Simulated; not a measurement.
# Tl4Mg2Hf2S8, r2SCAN: a self-consistent calculation at fixed positions

Program: an electronic-structure code (development build), plane waves with its own PAW datasets. The cell is a known structure type with other elements put in, then strained and with its atoms displaced. It was generated, and needn't be a real material.

## Input

Lengths are in Å, energies in eV and positions fractional. Keys for the starting density, mixing and convergence are left out.

```yaml
crystal:
  lattice:
    - [-0.096157, 7.809285, -0.099208]
    - [7.561852, -3.995063, -0.029107]
    - [2.21519, 0.050519, -6.207096]
  atoms:
    - { symbol: Tl, position: [0.624602, 0.515275, 0.789744] }
    - { symbol: Tl, position: [0.109034, 0.502601, 0.742539] }
    - { symbol: Tl, position: [0.36753, 0.483874, 0.244509] }
    - { symbol: Tl, position: [0.864382, 0.491634, 0.286898] }
    - { symbol: Mg, position: [0.614492, 0.986618, 0.751946] }
    - { symbol: Mg, position: [0.400299, 0.002693, 0.252634] }
    - { symbol: Hf, position: [0.115421, 0.981525, 0.760265] }
    - { symbol: Hf, position: [0.867076, 0.994733, 0.246275] }
    - { symbol: S, position: [0.198044, 0.199482, 0.989049] }
    - { symbol: S, position: [0.009459, 0.829255, 0.496581] }
    - { symbol: S, position: [0.818251, 0.82279, 0.005007] }
    - { symbol: S, position: [0.99098, 0.182177, 0.505472] }
    - { symbol: S, position: [0.445834, 0.215232, 0.548333] }
    - { symbol: S, position: [0.246035, 0.808414, 0.946308] }
    - { symbol: S, position: [0.561699, 0.782157, 0.469097] }
    - { symbol: S, position: [0.749877, 0.203757, 0.018755] }
kpoints:
  mp_grid: { grid: [3, 3, 3], shift: [0.5, 0.0, 0.0] }
magnetization:
  spin_polarized: false
scf:
  occupations: { method: methfessel_paxton, width: 0.0469 }
  lower_state_search: "off"
hamiltonian:
  pseudopotentials: { kind: paw }
  xc: r2scan
basis:
  ecutwfc: 500
```

## Result

- Free energy: -88417.4051 eV per cell, -5526.0878 eV per atom (its zero depends on the PAW datasets)
- Energy extrapolated to zero smearing: -88417.4051 eV per cell
- Valence electrons: 172
- k-points at the start of the run: 14
- Spin: not polarised

Electrons near each atom are the smooth valence density's integral over a sphere (radii in Å: Tl 1.40, Mg 1.40, Hf 1.40, S 1.32). The spheres may overlap, only waves up to 11 Å⁻¹ are summed, and the values aren't ionic charges.

| Atom | Electrons |
|---|---|
| Tl 1 | 11.22 |
| Tl 2 | 11.22 |
| Tl 3 | 11.22 |
| Tl 4 | 11.18 |
| Mg 5 | 8.67 |
| Mg 6 | 8.63 |
| Hf 7 | 24.35 |
| Hf 8 | 24.20 |
| S 9 | 5.45 |
| S 10 | 5.55 |
| S 11 | 5.64 |
| S 12 | 5.46 |
| S 13 | 5.41 |
| S 14 | 5.53 |
| S 15 | 5.50 |
| S 16 | 5.42 |

Long-wave Fourier components of the smooth valence density, as its integral over the cell times exp(-iG·r), in electrons:

| h k l | d, Å | Re | Im |
|---|---|---|---|
| 0 1 0 | 7.048 | 34.3 | 2.99 |
| 1 -1 0 | 6.922 | 25.5 | -0.49 |
| 1 0 0 | 6.739 | 24.5 | 3.42 |
| 0 0 1 | 6.182 | 2.05 | 1.81 |
| 0 1 1 | 5.735 | -2.22 | 0.40 |
| 1 0 1 | 5.052 | 23.2 | 2.49 |
| 1 -1 -1 | 4.991 | -22.0 | 0.59 |
| 1 -1 1 | 4.306 | 23.5 | -2.21 |
| 1 0 -1 | 4.182 | -21.3 | -3.35 |
| 1 -2 0 | 4.083 | 15.2 | -1.70 |
| 0 1 -1 | 4.010 | 5.97 | -0.37 |
| 1 -2 -1 | 3.973 | -26.1 | 0.89 |
| 1 1 0 | 3.970 | 17.1 | 3.54 |
| 1 1 1 | 3.932 | 24.7 | 3.18 |

This state isn't known to be the ground state.
